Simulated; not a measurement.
# Sb4Cu2Cs2, a composed functional: a self-consistent calculation at fixed positions

Program: an electronic-structure code (development build), plane waves with its own PAW datasets. The cell is a known structure type with other elements put in, then strained and with its atoms displaced. It was generated, and needn't be a real material.

## Input

Lengths are in Å, energies in eV and positions fractional. Keys for the starting density, mixing and convergence are left out.

```yaml
crystal:
  lattice:
    - [4.52396, -0.082532, 0.067745]
    - [-0.082532, 4.54163, 0.006346]
    - [0.159923, 0.01498, 10.439388]
  atoms:
    - { symbol: Sb, position: [0.180274, 0.249905, 0.654522] }
    - { symbol: Sb, position: [0.815768, 0.770479, 0.369492] }
    - { symbol: Cu, position: [0.713621, 0.245088, 0.039623] }
    - { symbol: Cu, position: [0.240139, 0.707511, 0.001983] }
    - { symbol: Cs, position: [0.206687, 0.259178, 0.210246] }
    - { symbol: Cs, position: [0.744532, 0.787519, 0.787654] }
    - { symbol: Sb, position: [0.755242, 0.167452, 0.477986] }
    - { symbol: Sb, position: [0.339792, 0.790285, 0.514864] }
kpoints:
  mp_grid: { grid: [4, 4, 2], shift: [0.0, 0.5, 0.0] }
magnetization:
  spin_polarized: false
scf:
  occupations: { method: gaussian, width: 0.0626 }
  lower_state_search: "off"
hamiltonian:
  pseudopotentials: { kind: paw }
  xc: { exchange: rpbe, correlation: none }
basis:
  ecutwfc: 420
```

## Result

- Free energy: -50040.9455 eV per cell, -6255.1182 eV per atom (its zero depends on the PAW datasets)
- Energy extrapolated to zero smearing: -50040.9391 eV per cell
- Valence electrons: 116
- k-points at the start of the run: 16
- Spin: not polarised

Electrons near each atom are the smooth valence density's integral over a sphere (radii in Å: Sb 1.40, Cu 1.40, Cs 1.40). The spheres may overlap, only waves up to 11 Å⁻¹ are summed, and the values aren't ionic charges.

| Atom | Electrons |
|---|---|
| Sb 1 | 13.36 |
| Sb 2 | 13.82 |
| Cu 3 | 18.20 |
| Cu 4 | 18.17 |
| Cs 5 | 6.80 |
| Cs 6 | 6.78 |
| Sb 7 | 13.92 |
| Sb 8 | 13.57 |

Long-wave Fourier components of the smooth valence density, as its integral over the cell times exp(-iG·r), in electrons:

| h k l | d, Å | Re | Im |
|---|---|---|---|
| 0 0 1 | 10.436 | -5.47 | -4.06 |
| 0 0 2 | 5.218 | 40.4 | -6.95 |
| 0 1 0 | 4.539 | 7.17 | 0.33 |
| 1 0 0 | 4.520 | 2.25 | 1.72 |
| 1 0 1 | 4.194 | 10.1 | -4.35 |
| 0 1 1 | 4.168 | -11.1 | -2.73 |
| 0 1 -1 | 4.157 | -14.6 | -2.29 |
| 1 0 -1 | 4.103 | -15.0 | -3.27 |
| 0 0 3 | 3.479 | 20.7 | -16.5 |
| 1 0 2 | 3.469 | -28.1 | 3.85 |
| 0 1 2 | 3.431 | -22.5 | 7.87 |
| 0 1 -2 | 3.419 | 28.0 | 2.88 |
| 1 0 -2 | 3.366 | 8.33 | -0.76 |
| 1 -1 0 | 3.263 | -22.4 | 11.4 |

This state isn't known to be the ground state.
